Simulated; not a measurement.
# NaCrSe2, PBE: a self-consistent calculation at fixed positions

Program: an electronic-structure code (development build), plane waves with its own PAW datasets. The cell is disordered. It was generated, and needn't be a real material.

## Input

Lengths are in Å, energies in eV and positions fractional. Keys for the starting density, mixing and convergence are left out.

```yaml
crystal:
  lattice:
    - [4.394645, -0.116791, 0.329656]
    - [0.233016, 4.382512, 0.41634]
    - [-0.069612, 0.580675, 4.50128]
  atoms:
    - { symbol: Na, position: [0.438065, 0.828731, 0.299956] }
    - { symbol: Cr, position: [0.927404, 0.305324, 0.210299] }
    - { symbol: Se, position: [0.266162, 0.250994, 0.703318] }
    - { symbol: Se, position: [0.870432, 0.817857, 0.757816] }
kpoints:
  mp_grid: { grid: [4, 4, 4], shift: [0.5, 0.0, 0.5] }
magnetization:
  spin_polarized: false
scf:
  occupations: { method: fermi_dirac }
  lower_state_search: "off"
hamiltonian:
  pseudopotentials: { kind: paw }
  xc: pbe
basis:
  ecutwfc: 420
```

## Result

- Free energy: -15800.0747 eV per cell, -3950.0187 eV per atom (its zero depends on the PAW datasets)
- Energy extrapolated to zero smearing: -15799.9353 eV per cell
- Valence electrons: 55
- k-points at the start of the run: 32
- Spin: not polarised

Electrons near each atom are the smooth valence density's integral over a sphere (radii in Å: Na 1.40, Cr 1.40, Se 1.40). The spheres may overlap, only waves up to 11 Å⁻¹ are summed, and the values aren't ionic charges.

| Atom | Electrons |
|---|---|
| Na 1 | 8.36 |
| Cr 2 | 12.86 |
| Se 3 | 14.94 |
| Se 4 | 14.91 |

Long-wave Fourier components of the smooth valence density, as the integral over the cell of the density times exp(-iG·r), in electrons:

| h k l | d, Å | Re | Im |
|---|---|---|---|
| 0 0 1 | 4.423 | -2.67 | 7.54 |
| 1 0 0 | 4.401 | 10.8 | -1.43 |
| 0 1 0 | 4.299 | 5.02 | -5.09 |
| 0 1 1 | 3.487 | -4.48 | 4.68 |
| 1 0 1 | 3.199 | 9.02 | 9.66 |
| 1 1 0 | 3.109 | -15.0 | -4.70 |
| 1 0 -1 | 3.045 | 0.65 | 1.31 |
| 1 -1 0 | 3.042 | 9.33 | 6.23 |
| 1 1 1 | 2.812 | -22.2 | -14.1 |
| 0 1 -1 | 2.793 | 0.78 | -4.61 |
| 1 -1 -1 | 2.661 | -16.2 | -29.1 |
| 1 -1 1 | 2.376 | 10.5 | 27.3 |
| 1 1 -1 | 2.340 | 25.1 | 12.1 |
| 0 0 2 | 2.211 | -26.7 | -4.09 |

This state isn't known to be the ground state. Spin polarisation was switched off, and a magnetic state may lie much lower.
